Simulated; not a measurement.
# Ti2Se2, PBE +U: a self-consistent calculation at fixed positions

Program: an electronic-structure code (development build), plane waves with its own PAW datasets. The cell is a known structure type with other elements put in, at an estimated volume. It was generated, and needn't be a real material.

## Input

Lengths are in Å, energies in eV and positions fractional. Keys for the starting density, mixing and convergence are left out.

```yaml
crystal:
  lattice:
    - [5.66070749, 2.83035375, 2.83035375]
    - [2.83035375, 5.66070749, 2.83035375]
    - [2.83035375, 2.83035375, 5.66070749]
  atoms:
    - { symbol: Ti, position: [0.0, 0.0, 0.0], spin: 2.0 }
    - { symbol: Ti, position: [0.5, 0.5, 0.5], spin: -2.0 }
    - { symbol: Se, position: [0.25, 0.25, 0.25] }
    - { symbol: Se, position: [0.75, 0.75, 0.75] }
kpoints:
  mp_grid: { grid: [5, 5, 5], shift: [0.5, 0.5, 0.5] }
magnetization:
  spin_polarized: true
scf:
  occupations: { method: fermi_dirac }
hamiltonian:
  pseudopotentials: { kind: paw }
  xc: pbe
  hubbard:
    projectors: all-electron-ortho-atomic
    sites: [{ species: Ti, l: d, u_eff: 5.22 }]
basis:
  ecutwfc: 420
```

## Result

- Free energy: -15936.2810 eV per cell, -3984.0702 eV per atom (its zero depends on the PAW datasets)
- Energy extrapolated to zero smearing: -15936.2810 eV per cell
- Valence electrons: 56
- k-points at the start of the run: 63 (the crystal's symmetry wasn't imposed)
- Spin: collinear
- Total spin moment of the cell: about 0.0 μB

Electrons near each atom are the smooth valence density's integral over a sphere (radii in Å: Ti 1.40, Se 1.40). The spheres may overlap, only waves up to 11 Å⁻¹ are summed, and the values aren't ionic charges. The spin moments are the program's own, from other spheres that don't overlap.

| Atom | Electrons | Spin moment, μB |
|---|---|---|
| Ti 1 | 10.52 | 1.70 |
| Ti 2 | 10.52 | -1.70 |
| Se 3 | 15.14 | 0.00 |
| Se 4 | 15.14 | 0.00 |

Long-wave Fourier components of the smooth valence density, as the integral over the cell of the density times exp(-iG·r), in electrons:

| h k l | d, Å | Re | Im |
|---|---|---|---|
| 2 2 2 | 3.268 | -7.67 | 0.00 |
| 0 1 1 | 3.268 | -7.67 | 0.00 |
| 1 0 1 | 3.268 | -7.67 | 0.00 |
| 1 1 0 | 3.268 | -7.56 | 0.00 |
| 1 1 2 | 2.830 | 34.9 | 0.00 |
| 1 2 1 | 2.830 | 34.9 | 0.00 |
| 2 1 1 | 2.830 | 34.9 | 0.00 |
| 2 3 3 | 2.001 | 25.2 | 0.00 |
| 3 2 3 | 2.001 | 25.2 | 0.00 |
| 3 3 2 | 2.001 | 25.6 | 0.00 |
| 0 1 -1 | 2.001 | 25.6 | 0.00 |
| 1 0 -1 | 2.001 | 25.6 | 0.00 |
| 1 -1 0 | 2.001 | 25.2 | 0.00 |
| 3 3 4 | 1.707 | -5.43 | 0.00 |

This state isn't known to be the ground state.
